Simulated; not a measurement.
# S4Te4, PBE: a self-consistent calculation at fixed positions

Program: an electronic-structure code (development build), plane waves with its own PAW datasets. The cell is a known structure type with other elements put in, at an estimated volume. It was generated, and needn't be a real material.

## Input

Lengths are in Å, energies in eV and positions fractional. Keys for the starting density, mixing and convergence are left out.

```yaml
crystal:
  lattice:
    - [5.126709, 0.0, 0.0]
    - [0.0, 5.512456, 0.0]
    - [1.953276, 0.0, 8.961512]
  atoms:
    - { symbol: S, position: [0.142, 0.397, 0.168] }
    - { symbol: S, position: [0.358, 0.897, 0.332] }
    - { symbol: S, position: [0.858, 0.603, 0.832] }
    - { symbol: S, position: [0.642, 0.103, 0.668] }
    - { symbol: Te, position: [0.222, 0.044, 0.146] }
    - { symbol: Te, position: [0.278, 0.544, 0.354] }
    - { symbol: Te, position: [0.778, 0.956, 0.854] }
    - { symbol: Te, position: [0.722, 0.456, 0.646] }
kpoints:
  mp_grid: { grid: [4, 3, 2], shift: [0.0, 0.0, 0.0] }
magnetization:
  spin_polarized: false
scf:
  occupations: { method: fermi_dirac }
  lower_state_search: "off"
hamiltonian:
  pseudopotentials: { kind: paw }
  xc: pbe
basis:
  ecutwfc: 420
```

## Result

- Free energy: -31512.7713 eV per cell, -3939.0964 eV per atom (its zero depends on the PAW datasets)
- Energy extrapolated to zero smearing: -31512.7119 eV per cell
- Valence electrons: 88
- k-points at the start of the run: 12
- Spin: not polarised

Electrons near each atom are the smooth valence density's integral over a sphere (radii in Å: S 1.32, Te 1.40). The spheres may overlap, only waves up to 11 Å⁻¹ are summed, and the values aren't ionic charges.

| Atom | Electrons |
|---|---|
| S 1 | 6.07 |
| S 2 | 6.07 |
| S 3 | 6.07 |
| S 4 | 6.07 |
| Te 5 | 14.82 |
| Te 6 | 14.82 |
| Te 7 | 14.82 |
| Te 8 | 14.82 |

Long-wave Fourier components of the smooth valence density, as its integral over the cell times exp(-iG·r), in electrons:

| h k l | d, Å | Re | Im |
|---|---|---|---|
| 1 0 1 | 4.833 | -40.2 | 0.00 |
| 0 1 1 | 4.695 | 22.5 | 0.00 |
| 0 1 -1 | 4.695 | 22.5 | 0.00 |
| 0 0 2 | 4.481 | -21.1 | 0.00 |
| 1 0 -1 | 4.023 | 55.4 | 0.00 |
| 1 1 0 | 3.707 | 0.36 | 0.00 |
| 1 -1 0 | 3.707 | 0.36 | 0.00 |
| 1 1 1 | 3.634 | -16.4 | 0.00 |
| 1 -1 1 | 3.634 | 16.4 | 0.00 |
| 0 1 2 | 3.477 | -17.9 | 0.00 |
| 0 1 -2 | 3.477 | 17.9 | 0.00 |
| 1 1 -1 | 3.249 | -3.95 | 0.00 |
| 1 -1 -1 | 3.249 | 3.95 | 0.00 |
| 1 1 2 | 3.107 | -28.3 | 0.00 |

This state isn't known to be the ground state.
